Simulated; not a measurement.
# Mg2Na2Sb2, PBEsol with spin-orbit coupling: a self-consistent calculation at fixed positions

Program: an electronic-structure code (development build), plane waves with its own PAW datasets. The cell matches entry 9008323 of the Crystallography Open Database, at 0.984 times its volume per atom.

## Input

Lengths are in Å, energies in eV and positions fractional. Keys for the starting density, mixing and convergence are left out.

```yaml
crystal:
  lattice:
    - [4.627766, 0.0, 0.0]
    - [0.0, 4.627766, 0.0]
    - [0.0, 0.0, 7.598567]
  atoms:
    - { symbol: Mg, position: [0.0, 0.0, 0.0] }
    - { symbol: Mg, position: [0.5, 0.5, 0.0] }
    - { symbol: Na, position: [0.5, 0.0, 0.63839] }
    - { symbol: Na, position: [0.0, 0.5, 0.36161] }
    - { symbol: Sb, position: [0.5, 0.0, 0.22429] }
    - { symbol: Sb, position: [0.0, 0.5, 0.77571] }
kpoints:
  mp_grid: { grid: [4, 4, 3], shift: [0.5, 0.5, 0.0] }
magnetization:
  noncollinear: true
  spin_orbit: true
scf:
  occupations: { method: fermi_dirac, width: 0.0505 }
hamiltonian:
  pseudopotentials: { kind: paw_fr }
  xc: pbesol
basis:
  ecutwfc: 420
```

## Result

- Free energy: -19600.0191 eV per cell, -3266.6698 eV per atom (its zero depends on the PAW datasets)
- Energy extrapolated to zero smearing: -19600.0191 eV per cell
- Valence electrons: 68
- k-points at the start of the run: 6
- Spin: spinor wavefunctions, with every site's spin moment under 0.01 μB

Electrons near each atom are the smooth valence density's integral over a sphere (radii in Å: Mg 1.40, Na 1.40, Sb 1.40). The spheres may overlap, only waves up to 11 Å⁻¹ are summed, and the values aren't ionic charges.

| Atom | Electrons |
|---|---|
| Mg 1 | 8.95 |
| Mg 2 | 8.95 |
| Na 3 | 8.21 |
| Na 4 | 8.21 |
| Sb 5 | 13.23 |
| Sb 6 | 13.23 |

Long-wave Fourier components of the smooth valence density, as its integral over the cell times exp(-iG·r), in electrons:

| h k l | d, Å | Re | Im |
|---|---|---|---|
| 0 0 1 | 7.599 | 12.1 | 0.00 |
| 0 1 1 | 3.952 | 0.00 | -10.4 |
| 0 1 -1 | 3.952 | 0.00 | 10.4 |
| 1 0 1 | 3.952 | 0.00 | 10.4 |
| 1 0 -1 | 3.952 | 0.00 | -10.4 |
| 0 0 2 | 3.799 | -7.04 | 0.00 |
| 1 1 0 | 3.272 | -18.1 | 0.00 |
| 1 -1 0 | 3.272 | -18.1 | 0.00 |
| 1 1 1 | 3.006 | 19.8 | 0.00 |
| 1 1 -1 | 3.006 | 19.8 | 0.00 |
| 1 -1 1 | 3.006 | 19.8 | 0.00 |
| 1 -1 -1 | 3.006 | 19.8 | 0.00 |
| 0 1 2 | 2.937 | 0.00 | -18.6 |
| 0 1 -2 | 2.937 | 0.00 | 18.6 |

This state isn't known to be the ground state.
